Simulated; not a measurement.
# Tl3AlF4Ca2, a composed functional: a self-consistent calculation at fixed positions

Program: an electronic-structure code (development build), plane waves with its own PAW datasets. The cell is a stack of two films. It was generated, and needn't be a real material.

## Input

Lengths are in Å, energies in eV and positions fractional. Keys for the starting density, mixing and convergence are left out.

```yaml
crystal:
  lattice:
    - [3.697866, -0.005915, -0.082912]
    - [-0.005915, 3.8729, -0.009097]
    - [-0.337265, -0.037005, 14.706618]
  atoms:
    - { symbol: Tl, position: [0.630862, 0.075927, 0.037531] }
    - { symbol: Al, position: [0.053571, 0.500728, 0.238269] }
    - { symbol: F, position: [0.636015, 0.569668, 0.244885] }
    - { symbol: F, position: [0.156136, 0.038445, 0.238222] }
    - { symbol: F, position: [0.159265, 0.555712, 0.351827] }
    - { symbol: F, position: [0.148723, 0.529626, 0.135522] }
    - { symbol: Ca, position: [0.633247, 0.304448, 0.489959] }
    - { symbol: Ca, position: [0.683785, 0.326836, 0.771225] }
    - { symbol: Tl, position: [0.177135, 0.829265, 0.634225] }
    - { symbol: Tl, position: [0.166988, 0.830417, 0.906326] }
kpoints:
  mp_grid: { grid: [5, 5, 2], shift: [0.0, 0.5, 0.5] }
magnetization:
  spin_polarized: false
scf:
  occupations: { method: gaussian, width: 0.0227 }
  lower_state_search: "off"
hamiltonian:
  pseudopotentials: { kind: paw }
  xc:
    exchange: { pbe: { weight: 1.0, kappa: 1.242, mu: 0.1845 } }
    correlation: pbesol
basis:
  ecutwfc: 420
```

## Result

- Free energy: -41626.7408 eV per cell, -4162.6741 eV per atom (its zero depends on the PAW datasets)
- Energy extrapolated to zero smearing: -41626.7396 eV per cell
- Valence electrons: 90
- k-points at the start of the run: 25
- Spin: not polarised

Electrons near each atom are the smooth valence density's integral over a sphere (radii in Å: Tl 1.40, Al 1.40, F 0.96, Ca 1.40). The spheres may overlap, only waves up to 11 Å⁻¹ are summed, and the values aren't ionic charges.

| Atom | Electrons |
|---|---|
| Tl 1 | 11.26 |
| Al 2 | 6.12 |
| F 3 | 6.86 |
| F 4 | 6.77 |
| F 5 | 6.77 |
| F 6 | 6.84 |
| Ca 7 | 8.30 |
| Ca 8 | 8.41 |
| Tl 9 | 11.35 |
| Tl 10 | 11.40 |

Long-wave Fourier components of the smooth valence density, as its integral over the cell times exp(-iG·r), in electrons:

| h k l | d, Å | Re | Im |
|---|---|---|---|
| 0 0 1 | 14.695 | 7.38 | -4.99 |
| 0 0 2 | 7.348 | -5.05 | -4.74 |
| 0 0 3 | 4.898 | 1.82 | 9.36 |
| 0 1 0 | 3.873 | -1.56 | 3.55 |
| 0 1 -1 | 3.750 | 11.1 | -8.02 |
| 0 1 1 | 3.740 | 7.85 | 12.4 |
| 1 0 0 | 3.695 | 2.39 | -8.75 |
| 0 0 4 | 3.674 | 4.38 | 0.29 |
| 1 0 -1 | 3.623 | 2.96 | 1.97 |
| 1 0 1 | 3.546 | -2.96 | -0.87 |
| 0 1 -2 | 3.433 | 10.5 | 0.73 |
| 0 1 2 | 3.419 | 10.6 | -8.00 |
| 1 0 -2 | 3.363 | -5.98 | 4.33 |
| 1 0 2 | 3.243 | -6.93 | 5.41 |

This state isn't known to be the ground state.
